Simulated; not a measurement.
# YSi2Rh2, a composed functional: a self-consistent calculation at fixed positions

Program: an electronic-structure code (development build), plane waves with its own PAW datasets. The cell matches entry 1537998 of the Crystallography Open Database, at 1.032 times its volume per atom.

## Input

Lengths are in Å, energies in eV and positions fractional. Keys for the starting density, mixing and convergence are left out.

```yaml
crystal:
  lattice:
    - [-2.03660708, 2.03660708, 5.01194301]
    - [2.03660708, -2.03660708, 5.01194301]
    - [2.03660708, 2.03660708, -5.01194301]
  atoms:
    - { symbol: "Y", position: [0.0, 0.0, 0.0] }
    - { symbol: Si, position: [0.375, 0.375, 0.0] }
    - { symbol: Si, position: [0.625, 0.625, 0.0] }
    - { symbol: Rh, position: [0.75, 0.25, 0.5] }
    - { symbol: Rh, position: [0.25, 0.75, 0.5] }
kpoints:
  mp_grid: { grid: [5, 5, 6], shift: [0.5, 0.5, 0.0] }
magnetization:
  spin_polarized: false
scf:
  occupations: { method: fermi_dirac }
  lower_state_search: "off"
hamiltonian:
  pseudopotentials: { kind: paw }
  xc: { exchange: r2scan, correlation: pbesol }
basis:
  ecutwfc: 500
```

## Result

- Free energy: -18001.2607 eV per cell, -3600.2521 eV per atom (its zero depends on the PAW datasets)
- Energy extrapolated to zero smearing: -18001.2252 eV per cell
- Valence electrons: 53
- k-points at the start of the run: 48
- Spin: not polarised

Electrons near each atom are the smooth valence density's integral over a sphere (radii in Å: Y 1.40, Si 1.40, Rh 1.40). The spheres may overlap, only waves up to 11 Å⁻¹ are summed, and the values aren't ionic charges.

| Atom | Electrons |
|---|---|
| Y 1 | 8.80 |
| Si 2 | 3.89 |
| Si 3 | 3.89 |
| Rh 4 | 16.61 |
| Rh 5 | 16.61 |

Long-wave Fourier components of the smooth valence density, as its integral over the cell times exp(-iG·r), in electrons:

| h k l | d, Å | Re | Im |
|---|---|---|---|
| 1 1 -1 | 5.012 | -20.5 | 0.00 |
| 0 1 0 | 3.774 | 3.99 | 0.00 |
| 0 1 -1 | 3.774 | 3.99 | 0.00 |
| 1 0 0 | 3.774 | 3.99 | 0.00 |
| 1 0 -1 | 3.774 | 3.99 | 0.00 |
| 0 0 1 | 2.880 | -13.9 | 0.00 |
| 1 -1 0 | 2.880 | -13.9 | 0.00 |
| 1 2 -2 | 2.583 | 5.21 | 0.00 |
| 1 2 -1 | 2.583 | 5.21 | 0.00 |
| 2 1 -2 | 2.583 | 5.21 | 0.00 |
| 2 1 -1 | 2.583 | 5.21 | 0.00 |
| 2 2 -2 | 2.506 | 20.8 | 0.00 |
| 0 2 -1 | 2.497 | 22.0 | 0.00 |
| 1 1 0 | 2.497 | 22.0 | 0.00 |

This state isn't known to be the ground state.
